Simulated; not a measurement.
# Ni2SrSb2, PBE: a self-consistent calculation at fixed positions

Program: an electronic-structure code (development build), plane waves with its own PAW datasets. The cell is a known structure type with other elements put in, at an estimated volume. It was generated, and needn't be a real material.

## Input

Lengths are in Å, energies in eV and positions fractional. Keys for the starting density, mixing and convergence are left out.

```yaml
crystal:
  lattice:
    - [2.226355, 3.856156, 0.0]
    - [-2.226355, 3.856156, 0.0]
    - [0.0, 0.0, 7.634914]
  atoms:
    - { symbol: Ni, position: [0.3333, 0.3334, 0.6311] }
    - { symbol: Ni, position: [0.6667, 0.6666, 0.3689] }
    - { symbol: Sr, position: [0.0, 0.0, 0.0] }
    - { symbol: Sb, position: [0.3333, 0.3334, 0.2688] }
    - { symbol: Sb, position: [0.6667, 0.6666, 0.7312] }
kpoints:
  mp_grid: { grid: [5, 5, 3], shift: [0.0, 0.0, 0.0] }
magnetization:
  spin_polarized: false
scf:
  occupations: { method: gaussian, width: 0.0583 }
  lower_state_search: "off"
hamiltonian:
  pseudopotentials: { kind: paw }
  xc: pbe
basis:
  ecutwfc: 420
```

## Result

- Free energy: -28193.8148 eV per cell, -5638.7630 eV per atom (its zero depends on the PAW datasets)
- Energy extrapolated to zero smearing: -28193.8098 eV per cell
- Valence electrons: 76
- k-points at the start of the run: 24
- Spin: not polarised

Electrons near each atom are the smooth valence density's integral over a sphere (radii in Å: Ni 1.38, Sr 1.40, Sb 1.40). The spheres may overlap, only waves up to 11 Å⁻¹ are summed, and the values aren't ionic charges.

| Atom | Electrons |
|---|---|
| Ni 1 | 17.31 |
| Ni 2 | 17.31 |
| Sr 3 | 8.08 |
| Sb 4 | 13.15 |
| Sb 5 | 13.15 |

Long-wave Fourier components of the smooth valence density, as the integral over the cell of the density times exp(-iG·r), in electrons:

| h k l | d, Å | Re | Im |
|---|---|---|---|
| 0 0 1 | 7.635 | -18.0 | 0.00 |
| 0 1 0 | 3.856 | -19.7 | 0.00 |
| 1 0 0 | 3.856 | -19.7 | 0.00 |
| 1 1 0 | 3.856 | -19.7 | 0.00 |
| 0 0 2 | 3.817 | -17.0 | 0.00 |
| 0 1 1 | 3.442 | 17.6 | 0.00 |
| 0 1 -1 | 3.442 | 14.8 | 0.00 |
| 1 1 1 | 3.442 | 14.8 | 0.00 |
| 1 1 -1 | 3.442 | 17.6 | 0.00 |
| 1 0 1 | 3.442 | 17.6 | 0.00 |
| 1 0 -1 | 3.442 | 14.8 | 0.00 |
| 0 1 2 | 2.713 | -6.00 | 0.00 |
| 0 1 -2 | 2.713 | 32.0 | 0.00 |
| 1 0 2 | 2.713 | -6.02 | 0.00 |

This state isn't known to be the ground state. Spin polarisation was switched off, and a magnetic state may lie much lower.
